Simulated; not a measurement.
# Sb4Na2Fe2Ir, PBE +U: a self-consistent calculation at fixed positions

Program: an electronic-structure code (development build), plane waves with its own PAW datasets. The cell is a crystal's, with a point defect. It was generated, and needn't be a real material.

## Input

Lengths are in Å, energies in eV and positions fractional. Keys for the starting density, mixing and convergence are left out.

```yaml
crystal:
  lattice:
    - [0.015478, 0.0078, 6.038861]
    - [6.904982, -0.015289, 0.017914]
    - [3.431506, 6.015724, -3.002651]
  atoms:
    - { symbol: Sb, position: [0.813405, 0.102426, 0.200897] }
    - { symbol: Sb, position: [0.602139, 0.892877, 0.751972] }
    - { symbol: Sb, position: [0.171924, 0.274758, 0.794262] }
    - { symbol: Sb, position: [0.334493, 0.704845, 0.210524] }
    - { symbol: Na, position: [0.263097, 0.704079, 0.564192] }
    - { symbol: Na, position: [0.713563, 0.343865, 0.402168] }
    - { symbol: Fe, position: [0.980118, 0.050676, 0.966757] }
    - { symbol: Fe, position: [0.455858, 0.00529, 0.947689] }
    - { symbol: Ir, position: [0.892008, 0.502536, 0.006856] }
kpoints:
  mp_grid: { grid: [4, 3, 3], shift: [0.5, 0.0, 0.5] }
magnetization:
  spin_polarized: false
scf:
  occupations: { method: fermi_dirac }
  lower_state_search: "off"
hamiltonian:
  pseudopotentials: { kind: paw }
  xc: pbe
  hubbard:
    projectors: all-electron-ortho-atomic
    sites: [{ species: Fe, l: d, u_eff: 6.55 }]
basis:
  ecutwfc: 420
```

## Result

- Free energy: -49790.1186 eV per cell, -5532.2354 eV per atom (its zero depends on the PAW datasets)
- Energy extrapolated to zero smearing: -49790.0165 eV per cell
- Valence electrons: 127
- k-points at the start of the run: 18
- Spin: not polarised

Electrons near each atom are the smooth valence density's integral over a sphere (radii in Å: Sb 1.40, Na 1.40, Fe 1.40, Ir 1.40). The spheres may overlap, only waves up to 11 Å⁻¹ are summed, and the values aren't ionic charges.

| Atom | Electrons |
|---|---|
| Sb 1 | 13.21 |
| Sb 2 | 13.26 |
| Sb 3 | 13.66 |
| Sb 4 | 13.13 |
| Na 5 | 8.40 |
| Na 6 | 8.34 |
| Fe 7 | 15.91 |
| Fe 8 | 16.37 |
| Ir 9 | 15.69 |

Eigenvalues of the Hubbard occupation matrices (for one spin):

- Fe 7 3d: 0.06 0.76 0.87 0.88 0.96
- Fe 8 3d: 0.12 0.80 0.84 0.88 0.94

Long-wave Fourier components of the smooth valence density, as its integral over the cell times exp(-iG·r), in electrons:

| h k l | d, Å | Re | Im |
|---|---|---|---|
| 0 0 1 | 6.027 | 39.6 | 6.08 |
| 0 1 0 | 6.003 | 21.6 | -3.80 |
| 0 1 1 | 5.980 | 23.1 | 2.72 |
| 1 0 0 | 5.405 | 3.52 | 3.87 |
| 1 0 -1 | 5.394 | 2.99 | 9.93 |
| 1 1 0 | 4.557 | 2.85 | -16.6 |
| 1 -1 -1 | 4.534 | 3.50 | -12.6 |
| 1 1 -1 | 3.637 | -23.5 | 27.8 |
| 1 1 1 | 3.634 | -13.0 | -51.4 |
| 1 -1 0 | 3.632 | -24.9 | 24.7 |
| 1 -1 -2 | 3.615 | -22.4 | -42.2 |
| 0 1 -1 | 3.480 | 16.5 | -17.3 |
| 0 1 2 | 3.466 | 14.5 | 4.84 |
| 0 2 1 | 3.452 | 16.8 | -10.0 |

A later search on this cell and these settings reached a lower state, so the state above isn't the ground state.
